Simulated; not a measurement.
# F6YCs2K, a composed functional: a self-consistent calculation at fixed positions

Program: an electronic-structure code (development build), plane waves with its own PAW datasets. The cell is a known structure type with other elements put in, at an estimated volume. It was generated, and needn't be a real material.

## Input

Lengths are in Å, energies in eV and positions fractional. Keys for the starting density, mixing and convergence are left out.

```yaml
crystal:
  lattice:
    - [0.0, 4.692985, 4.692985]
    - [4.692985, 0.0, 4.692985]
    - [4.692985, 4.692985, 0.0]
  atoms:
    - { symbol: F, position: [0.75, 0.25, 0.25] }
    - { symbol: F, position: [0.25, 0.75, 0.25] }
    - { symbol: F, position: [0.25, 0.75, 0.75] }
    - { symbol: F, position: [0.75, 0.25, 0.75] }
    - { symbol: F, position: [0.25, 0.25, 0.75] }
    - { symbol: F, position: [0.75, 0.75, 0.25] }
    - { symbol: "Y", position: [0.0, 0.0, 0.0] }
    - { symbol: Cs, position: [0.25, 0.25, 0.25] }
    - { symbol: Cs, position: [0.75, 0.75, 0.75] }
    - { symbol: K, position: [0.5, 0.5, 0.5] }
kpoints:
  mp_grid: { grid: [2, 2, 2], shift: [0, 0, 0] }
magnetization:
  spin_polarized: false
scf:
  occupations: { method: fermi_dirac }
hamiltonian:
  pseudopotentials: { kind: paw }
  xc:
    exchange: pbe
    correlation: pbe
    exx: [{ coeff: 0.279, omega: 1.187 }, { coeff: 0.057 }]
basis:
  ecutwfc: 420
```

## Result

The hybrid ran on the mesh above. Its free energy and density were then corrected to a 4×4×4 mesh, by adding the change that a PBE run showed between the two meshes.

- Free energy: -21602.3591 eV per cell, -2160.2359 eV per atom (its zero depends on the PAW datasets)
- Valence electrons: 80
- k-points at the start of the run: 3
- Spin: not polarised

Electrons near each atom are the smooth valence density's integral over a sphere (radii in Å: F 0.96, Y 1.40, Cs 1.40, K 1.40). The spheres may overlap, only waves up to 11 Å⁻¹ are summed, and the values aren't ionic charges.

| Atom | Electrons |
|---|---|
| F 1 | 6.72 |
| F 2 | 6.72 |
| F 3 | 6.72 |
| F 4 | 6.72 |
| F 5 | 6.72 |
| F 6 | 6.72 |
| Y 7 | 8.64 |
| Cs 8 | 6.68 |
| Cs 9 | 6.68 |
| K 10 | 8.07 |

Long-wave Fourier components of the smooth valence density, as its integral over the cell times exp(-iG·r), in electrons:

| h k l | d, Å | Re | Im |
|---|---|---|---|
| 0 1 0 | 5.419 | 0.77 | 0.00 |
| 1 0 0 | 5.419 | 0.77 | 0.00 |
| 1 1 1 | 5.419 | 0.77 | 0.00 |
| 0 0 1 | 5.419 | 0.77 | 0.00 |
| 0 1 1 | 4.693 | 16.4 | 0.00 |
| 1 0 1 | 4.693 | 16.4 | 0.00 |
| 1 1 0 | 4.693 | 16.4 | 0.00 |
| 1 -1 0 | 3.318 | 6.81 | 0.00 |
| 1 2 1 | 3.318 | 6.81 | 0.00 |
| 2 1 1 | 3.318 | 6.81 | 0.00 |
| 0 1 -1 | 3.318 | 6.81 | 0.00 |
| 1 0 -1 | 3.318 | 6.81 | 0.00 |
| 1 1 2 | 3.318 | 6.81 | 0.00 |
| 0 2 1 | 2.830 | 0.05 | 0.00 |

This state isn't known to be the ground state.
